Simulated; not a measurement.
# ZnPtC6N6, a composed functional: a self-consistent calculation at fixed positions

Program: an electronic-structure code (development build), plane waves with its own PAW datasets. The cell is strained, with displaced atoms. It was generated, and needn't be a real material.

## Input

Lengths are in Å, energies in eV and positions fractional. Keys for the starting density, mixing and convergence are left out.

```yaml
crystal:
  lattice:
    - [0.03437819, 5.45385163, 5.39604171]
    - [5.2820339, 0.13513154, 5.29528835]
    - [5.47612454, 5.54718892, -0.0589591]
  atoms:
    - { symbol: Zn, position: [0.51657933, 0.49948989, 0.49815962] }
    - { symbol: Pt, position: [0.99931397, 0.00565801, 0.01363301] }
    - { symbol: C, position: [0.18697407, 0.20053543, 0.7965025] }
    - { symbol: C, position: [0.8476616, 0.80304627, 0.17359138] }
    - { symbol: C, position: [0.80151078, 0.18751579, 0.20067576] }
    - { symbol: C, position: [0.20585683, 0.80244572, 0.80904712] }
    - { symbol: C, position: [0.2050633, 0.7926285, 0.19130635] }
    - { symbol: C, position: [0.79909385, 0.18863544, 0.80138873] }
    - { symbol: "N", position: [0.31095425, 0.28387278, 0.71289993] }
    - { symbol: "N", position: [0.71687049, 0.67710309, 0.29389009] }
    - { symbol: "N", position: [0.69934702, 0.3145043, 0.29555282] }
    - { symbol: "N", position: [0.29267332, 0.70606994, 0.6890399] }
    - { symbol: "N", position: [0.30576473, 0.70482554, 0.30123843] }
    - { symbol: "N", position: [0.70065828, 0.2990329, 0.71319952] }
kpoints:
  mp_grid: { grid: [3, 3, 3], shift: [0.5, 0.5, 0.5] }
magnetization:
  spin_polarized: false
scf:
  occupations: { method: fermi_dirac }
  lower_state_search: "off"
hamiltonian:
  pseudopotentials: { kind: paw }
  xc: { exchange: r2scan, correlation: pbesol }
basis:
  ecutwfc: 500
```

## Result

- Free energy: -19702.5275 eV per cell, -1407.3234 eV per atom (its zero depends on the PAW datasets)
- Energy extrapolated to zero smearing: -19702.5275 eV per cell
- Valence electrons: 84
- k-points at the start of the run: 14
- Spin: not polarised

Electrons near each atom are the smooth valence density's integral over a sphere (radii in Å: Zn 1.40, Pt 1.40, C 1.06, N 1.02). The spheres may overlap, only waves up to 11 Å⁻¹ are summed, and the values aren't ionic charges.

| Atom | Electrons |
|---|---|
| Zn 1 | 11.33 |
| Pt 2 | 17.52 |
| C 3 | 4.74 |
| C 4 | 4.02 |
| C 5 | 4.56 |
| C 6 | 4.47 |
| C 7 | 4.62 |
| C 8 | 5.15 |
| N 9 | 5.38 |
| N 10 | 4.86 |
| N 11 | 5.27 |
| N 12 | 5.28 |
| N 13 | 5.33 |
| N 14 | 5.73 |

Long-wave Fourier components of the smooth valence density, as its integral over the cell times exp(-iG·r), in electrons:

| h k l | d, Å | Re | Im |
|---|---|---|---|
| 0 0 1 | 6.356 | 4.25 | -1.17 |
| 1 1 1 | 6.263 | 2.93 | -0.74 |
| 1 0 0 | 6.212 | 3.97 | 0.96 |
| 0 1 0 | 6.057 | 2.87 | -0.61 |
| 1 0 1 | 5.429 | 43.5 | -2.49 |
| 1 1 0 | 5.373 | 44.5 | -1.54 |
| 0 1 1 | 5.356 | 44.0 | -0.11 |
| 1 1 2 | 3.897 | 14.4 | -2.75 |
| 1 0 -1 | 3.852 | 14.6 | 1.34 |
| 2 1 1 | 3.836 | 15.0 | -1.97 |
| 0 1 -1 | 3.803 | 13.8 | -0.87 |
| 1 2 1 | 3.738 | 15.4 | -3.11 |
| 1 -1 0 | 3.735 | 13.5 | -2.58 |
| 1 0 2 | 3.307 | 3.18 | -2.08 |

This state isn't known to be the ground state.
